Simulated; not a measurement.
# Sb3IrNa2, r2SCAN: a self-consistent calculation at fixed positions

Program: an electronic-structure code (development build), plane waves with its own PAW datasets. The cell is a known structure type with other elements put in, at an estimated volume. It was generated, and needn't be a real material.

## Input

Lengths are in Å, energies in eV and positions fractional. Keys for the starting density, mixing and convergence are left out.

```yaml
crystal:
  lattice:
    - [4.003401, 0.0, 0.0]
    - [0.0, 4.003401, 0.0]
    - [0.0, 0.0, 8.773977]
  atoms:
    - { symbol: Sb, position: [0.5, 0.5, 0.0] }
    - { symbol: Ir, position: [0.0, 0.0, 0.0] }
    - { symbol: Na, position: [0.0, 0.5, 0.734] }
    - { symbol: Na, position: [0.5, 0.0, 0.266] }
    - { symbol: Sb, position: [0.0, 0.5, 0.382] }
    - { symbol: Sb, position: [0.5, 0.0, 0.618] }
kpoints:
  mp_grid: { grid: [5, 5, 2], shift: [0.5, 0.5, 0.5] }
magnetization:
  spin_polarized: false
scf:
  occupations: { method: cold, width: 0.2429 }
  lower_state_search: "off"
hamiltonian:
  pseudopotentials: { kind: paw }
  xc: r2scan
basis:
  ecutwfc: 500
```

## Result

- Free energy: -34421.5781 eV per cell, -5736.9297 eV per atom (its zero depends on the PAW datasets)
- Energy extrapolated to zero smearing: -34421.5598 eV per cell
- Valence electrons: 80
- k-points at the start of the run: 6
- Spin: not polarised

Electrons near each atom are the smooth valence density's integral over a sphere (radii in Å: Sb 1.40, Ir 1.40, Na 1.40). The spheres may overlap, only waves up to 11 Å⁻¹ are summed, and the values aren't ionic charges.

| Atom | Electrons |
|---|---|
| Sb 1 | 13.06 |
| Ir 2 | 15.78 |
| Na 3 | 8.47 |
| Na 4 | 8.47 |
| Sb 5 | 12.95 |
| Sb 6 | 12.95 |

Long-wave Fourier components of the smooth valence density, as its integral over the cell times exp(-iG·r), in electrons:

| h k l | d, Å | Re | Im |
|---|---|---|---|
| 0 0 1 | 8.774 | 7.61 | 0.00 |
| 0 0 2 | 4.387 | 11.7 | 0.00 |
| 0 1 0 | 4.003 | 1.75 | 0.00 |
| 1 0 0 | 4.003 | 1.75 | 0.00 |
| 0 1 1 | 3.642 | 1.60 | -0.45 |
| 0 1 -1 | 3.642 | 1.60 | 0.45 |
| 1 0 1 | 3.642 | 1.60 | 0.45 |
| 1 0 -1 | 3.642 | 1.60 | -0.45 |
| 0 1 2 | 2.957 | 1.09 | -14.7 |
| 0 1 -2 | 2.957 | 1.09 | 14.7 |
| 1 0 2 | 2.957 | 1.09 | 14.7 |
| 1 0 -2 | 2.957 | 1.09 | -14.7 |
| 0 0 3 | 2.925 | 32.7 | 0.00 |
| 1 1 0 | 2.831 | -12.0 | 0.00 |

This state isn't known to be the ground state.
